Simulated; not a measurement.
# Bi2Rb2F12, a composed functional: a self-consistent calculation at fixed positions

Program: an electronic-structure code (development build), plane waves with its own PAW datasets. The cell is a known structure type with other elements put in, then strained and with its atoms displaced. It was generated, and needn't be a real material.

## Input

Lengths are in Å, energies in eV and positions fractional. Keys for the starting density, mixing and convergence are left out.

```yaml
crystal:
  lattice:
    - [5.560021, 0.076822, -0.158474]
    - [0.076822, 5.238354, -0.080721]
    - [-0.304084, -0.15489, 10.433043]
  atoms:
    - { symbol: Bi, position: [0.986359, 0.986937, 0.249386] }
    - { symbol: Bi, position: [0.992471, 0.993753, 0.735943] }
    - { symbol: Rb, position: [0.504128, 0.467363, 0.998192] }
    - { symbol: Rb, position: [0.487644, 0.493871, 0.493756] }
    - { symbol: F, position: [0.30473, 0.708382, 0.252787] }
    - { symbol: F, position: [0.740331, 0.720837, 0.779863] }
    - { symbol: F, position: [0.712444, 0.282659, 0.244402] }
    - { symbol: F, position: [0.295396, 0.271324, 0.735964] }
    - { symbol: F, position: [0.273584, 0.112416, 0.123465] }
    - { symbol: F, position: [0.126866, 0.736467, 0.902527] }
    - { symbol: F, position: [0.71601, 0.847033, 0.095343] }
    - { symbol: F, position: [0.867845, 0.274334, 0.904891] }
    - { symbol: F, position: [0.735832, 0.114881, 0.607732] }
    - { symbol: F, position: [0.858678, 0.700688, 0.389055] }
    - { symbol: F, position: [0.281597, 0.897305, 0.626612] }
    - { symbol: F, position: [0.141836, 0.266349, 0.386675] }
kpoints:
  mp_grid: { grid: [3, 4, 2], shift: [0.5, 0.5, 0.0] }
magnetization:
  spin_polarized: false
scf:
  occupations: { method: fermi_dirac }
  lower_state_search: "off"
hamiltonian:
  pseudopotentials: { kind: paw }
  xc: { exchange: { b88: 0.1, rpw86: 0.9 }, correlation: pbesol }
basis:
  ecutwfc: 420
```

## Result

- Free energy: -41398.4899 eV per cell, -2587.4056 eV per atom (its zero depends on the PAW datasets)
- Energy extrapolated to zero smearing: -41398.4389 eV per cell
- Valence electrons: 132
- k-points at the start of the run: 12
- Spin: not polarised

Electrons near each atom are the smooth valence density's integral over a sphere (radii in Å: Bi 1.40, Rb 1.40, F 0.96). The spheres may overlap, only waves up to 11 Å⁻¹ are summed, and the values aren't ionic charges.

| Atom | Electrons |
|---|---|
| Bi 1 | 12.46 |
| Bi 2 | 12.66 |
| Rb 3 | 7.49 |
| Rb 4 | 7.47 |
| F 5 | 6.57 |
| F 6 | 6.60 |
| F 7 | 6.60 |
| F 8 | 6.58 |
| F 9 | 6.57 |
| F 10 | 6.55 |
| F 11 | 6.57 |
| F 12 | 6.56 |
| F 13 | 6.67 |
| F 14 | 6.58 |
| F 15 | 6.64 |
| F 16 | 6.62 |

Long-wave Fourier components of the smooth valence density, as its integral over the cell times exp(-iG·r), in electrons:

| h k l | d, Å | Re | Im |
|---|---|---|---|
| 0 0 1 | 10.417 | 1.02 | -1.02 |
| 1 0 0 | 5.551 | 16.5 | 1.69 |
| 0 1 0 | 5.235 | 18.9 | 0.12 |
| 0 0 2 | 5.208 | -24.2 | -0.64 |
| 1 0 -1 | 5.019 | -0.17 | 1.33 |
| 1 0 1 | 4.787 | -0.29 | 4.48 |
| 0 1 -1 | 4.733 | -1.12 | -0.69 |
| 0 1 1 | 4.624 | -0.84 | 5.53 |
| 1 0 -2 | 3.911 | -17.6 | -15.1 |
| 1 1 0 | 3.861 | 23.2 | 1.23 |
| 1 -1 0 | 3.758 | 27.0 | -3.47 |
| 0 1 -2 | 3.747 | -19.8 | 22.1 |
| 1 1 -1 | 3.695 | 2.63 | 1.20 |
| 1 0 2 | 3.695 | -22.7 | 19.2 |

This state isn't known to be the ground state.
